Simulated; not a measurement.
# As2I6, a composed functional: a self-consistent calculation at fixed positions

Program: an electronic-structure code (development build), plane waves with its own PAW datasets. The cell is strained, with displaced atoms. It was generated, and needn't be a real material.

## Input

Lengths are in Å, energies in eV and positions fractional. Keys for the starting density, mixing and convergence are left out.

```yaml
crystal:
  lattice:
    - [3.202159, -2.53793, -6.10602]
    - [-0.006647, 4.050821, -6.091805]
    - [5.226426, 6.584564, 0.020264]
  atoms:
    - { symbol: As, position: [0.18269, 0.615277, 0.59996] }
    - { symbol: As, position: [0.790029, 0.383777, 0.396437] }
    - { symbol: I, position: [0.442125, 0.800537, 0.279792] }
    - { symbol: I, position: [0.754746, 0.200596, 0.193323] }
    - { symbol: I, position: [0.057954, 0.495477, 0.257892] }
    - { symbol: I, position: [0.56008, 0.246585, 0.732621] }
    - { symbol: I, position: [0.225324, 0.813804, 0.780169] }
    - { symbol: I, position: [0.90681, 0.518011, 0.729883] }
kpoints:
  mp_grid: { grid: [2, 2, 2], shift: [0, 0, 0] }
magnetization:
  spin_polarized: false
scf:
  occupations: { method: cold, width: 0.0257 }
hamiltonian:
  pseudopotentials: { kind: paw }
  xc: { preset: r2scan0, exx: 0.284 }
basis:
  ecutwfc: 500
```

## Result

The hybrid ran on the mesh above. Its free energy and density were then corrected to a 3×4×3 mesh, by adding the change that an r2SCAN run showed between the two meshes.

- Free energy: -54897.2716 eV per cell, -6862.1590 eV per atom (its zero depends on the PAW datasets)
- Valence electrons: 132
- k-points at the start of the run: 8
- Spin: not polarised

Electrons near each atom are the smooth valence density's integral over a sphere (radii in Å: As 1.40, I 1.40). The spheres may overlap, only waves up to 11 Å⁻¹ are summed, and the values aren't ionic charges.

| Atom | Electrons |
|---|---|
| As 1 | 13.87 |
| As 2 | 13.79 |
| I 3 | 15.10 |
| I 4 | 15.06 |
| I 5 | 15.08 |
| I 6 | 15.12 |
| I 7 | 15.07 |
| I 8 | 15.09 |

Long-wave Fourier components of the smooth valence density, as its integral over the cell times exp(-iG·r), in electrons:

| h k l | d, Å | Re | Im |
|---|---|---|---|
| 0 0 1 | 7.286 | -21.0 | 0.48 |
| 1 0 0 | 6.110 | 10.0 | 3.99 |
| 1 1 0 | 6.102 | 17.2 | -1.38 |
| 0 1 1 | 6.077 | 9.42 | -6.04 |
| 1 0 -1 | 5.494 | -23.0 | 0.20 |
| 0 1 0 | 5.489 | -32.9 | 0.04 |
| 1 1 1 | 5.484 | -21.9 | 6.14 |
| 1 0 1 | 4.148 | 12.7 | 2.54 |
| 1 1 -1 | 4.147 | 21.6 | -2.56 |
| 0 1 2 | 4.129 | 4.09 | 1.23 |
| 2 1 0 | 3.674 | -9.46 | 2.80 |
| 1 -1 -1 | 3.664 | -21.7 | -3.28 |
| 1 2 1 | 3.658 | -5.16 | 1.63 |
| 0 0 2 | 3.643 | -58.3 | -3.21 |

This state isn't known to be the ground state.
